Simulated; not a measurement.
# Ga2Co2, a composed functional +U: a self-consistent calculation at fixed positions

Program: an electronic-structure code (development build), plane waves with its own PAW datasets. The cell is a known structure type with other elements put in, then strained and with its atoms displaced. It was generated, and needn't be a real material.

## Input

Lengths are in Å, energies in eV and positions fractional. Keys for the starting density, mixing and convergence are left out.

```yaml
crystal:
  lattice:
    - [0.003832, 2.866806, 2.863344]
    - [2.86535, -0.000805, 2.867982]
    - [2.857437, 2.86353, 0.007108]
  atoms:
    - { symbol: Ga, position: [0.233854, 0.251096, 0.272014] }
    - { symbol: Ga, position: [0.764844, 0.733149, 0.749703] }
    - { symbol: Co, position: [0.492578, 0.522298, 0.484637] }
    - { symbol: Co, position: [0.999688, 0.986042, 0.025667] }
kpoints:
  mp_grid: { grid: [5, 5, 6], shift: [0.5, 0.0, 0.5] }
magnetization:
  spin_polarized: false
scf:
  occupations: { method: fermi_dirac }
  lower_state_search: "off"
hamiltonian:
  pseudopotentials: { kind: paw }
  xc: { exchange: rpbe, correlation: lyp }
  hubbard:
    projectors: all-electron-ortho-atomic
    sites: [{ species: Co, l: d, u_eff: 2.64 }]
basis:
  ecutwfc: 420
```

## Result

- Free energy: -17836.4064 eV per cell, -4459.1016 eV per atom (its zero depends on the PAW datasets)
- Energy extrapolated to zero smearing: -17836.3736 eV per cell
- Valence electrons: 60
- k-points at the start of the run: 75
- Spin: not polarised

Electrons near each atom are the smooth valence density's integral over a sphere (radii in Å: Ga 1.40, Co 1.39). The spheres may overlap, only waves up to 11 Å⁻¹ are summed, and the values aren't ionic charges.

| Atom | Electrons |
|---|---|
| Ga 1 | 12.44 |
| Ga 2 | 12.45 |
| Co 3 | 17.03 |
| Co 4 | 17.01 |

Eigenvalues of the Hubbard occupation matrices (for one spin):

- Co 3 3d: 0.74 0.74 0.87 0.87 0.87
- Co 4 3d: 0.74 0.74 0.87 0.87 0.87

Long-wave Fourier components of the smooth valence density, as its integral over the cell times exp(-iG·r), in electrons:

| h k l | d, Å | Re | Im |
|---|---|---|---|
| 0 1 0 | 3.310 | -1.00 | 3.00 |
| 1 1 1 | 3.309 | 0.52 | -1.01 |
| 1 0 0 | 3.303 | 1.88 | -0.59 |
| 0 0 1 | 3.298 | -1.45 | -3.36 |
| 1 0 1 | 2.866 | 6.85 | 0.95 |
| 1 1 0 | 2.862 | 7.02 | -1.00 |
| 0 1 1 | 2.860 | 7.19 | -1.13 |
| 1 2 1 | 2.027 | 33.3 | -0.68 |
| 2 1 1 | 2.026 | 33.4 | -0.34 |
| 1 -1 0 | 2.026 | 33.0 | 0.34 |
| 0 1 -1 | 2.024 | 32.7 | 1.76 |
| 1 1 2 | 2.023 | 33.0 | -2.43 |
| 1 0 -1 | 2.019 | 33.0 | 2.09 |
| 1 -1 1 | 1.728 | 1.10 | -4.51 |

This state isn't known to be the ground state.
